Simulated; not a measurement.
# O4Pd2Bi2Ba2, r2SCAN with spin-orbit coupling: a self-consistent calculation at fixed positions

Program: an electronic-structure code (development build), plane waves with its own PAW datasets. The cell is a known structure type with other elements put in, then strained and with its atoms displaced. It was generated, and needn't be a real material.

## Input

Lengths are in Å, energies in eV and positions fractional. Keys for the starting density, mixing and convergence are left out.

```yaml
crystal:
  lattice:
    - [5.56724, -0.000982, 0.00022]
    - [2.784758, -6.453021, -0.000396]
    - [-0.000212, -0.00042, -5.354873]
  atoms:
    - { symbol: O, position: [0.24708, 0.992876, 0.995769] }
    - { symbol: O, position: [0.752159, 0.003379, 0.487314] }
    - { symbol: O, position: [0.760406, 0.997457, 0.999285] }
    - { symbol: O, position: [0.263705, 0.997924, 0.501306] }
    - { symbol: Pd, position: [0.752192, 0.499111, 0.740814] }
    - { symbol: Pd, position: [0.250665, 0.491005, 0.241347] }
    - { symbol: Bi, position: [0.060121, 0.85818, 0.74775] }
    - { symbol: Bi, position: [0.922597, 0.138269, 0.248155] }
    - { symbol: Ba, position: [0.394518, 0.210947, 0.759031] }
    - { symbol: Ba, position: [0.603645, 0.785757, 0.254843] }
kpoints:
  mp_grid: { grid: [4, 3, 4], shift: [0.5, 0.5, 0.5] }
magnetization:
  noncollinear: true
  spin_orbit: true
scf:
  occupations: { method: fermi_dirac, width: 0.1195 }
hamiltonian:
  pseudopotentials: { kind: paw_fr }
  xc: r2scan
basis:
  ecutwfc: 500
```

## Result

- Free energy: -52886.0303 eV per cell, -5288.6030 eV per atom (its zero depends on the PAW datasets)
- Energy extrapolated to zero smearing: -52885.9302 eV per cell
- Valence electrons: 110
- k-points at the start of the run: 24
- Spin: spinor wavefunctions, with every site's spin moment under 0.01 μB

Electrons near each atom are the smooth valence density's integral over a sphere (radii in Å: O 0.95, Pd 1.40, Bi 1.40, Ba 1.40). The spheres may overlap, only waves up to 11 Å⁻¹ are summed, and the values aren't ionic charges.

| Atom | Electrons |
|---|---|
| O 1 | 5.81 |
| O 2 | 5.85 |
| O 3 | 5.86 |
| O 4 | 5.78 |
| Pd 5 | 17.12 |
| Pd 6 | 17.12 |
| Bi 7 | 13.05 |
| Bi 8 | 13.09 |
| Ba 9 | 7.59 |
| Ba 10 | 7.61 |

Long-wave Fourier components of the smooth valence density, as its integral over the cell times exp(-iG·r), in electrons:

| h k l | d, Å | Re | Im |
|---|---|---|---|
| 0 1 0 | 6.452 | 9.78 | -0.50 |
| 0 0 1 | 5.355 | 0.10 | -0.24 |
| 1 1 0 | 5.112 | 9.82 | 1.12 |
| 1 0 0 | 5.111 | 10.5 | 1.03 |
| 0 1 1 | 4.121 | -5.88 | -0.65 |
| 0 1 -1 | 4.120 | 6.02 | -0.05 |
| 1 1 -1 | 3.698 | -12.5 | 1.72 |
| 1 1 1 | 3.698 | 13.7 | 1.64 |
| 1 0 -1 | 3.698 | 13.1 | -2.37 |
| 1 0 1 | 3.697 | -11.8 | -0.96 |
| 1 2 0 | 3.405 | 9.80 | 0.47 |
| 1 -1 0 | 3.403 | 8.11 | 0.12 |
| 0 2 0 | 3.226 | 33.2 | 1.81 |
| 1 2 1 | 2.873 | -41.7 | -3.63 |

This state isn't known to be the ground state.
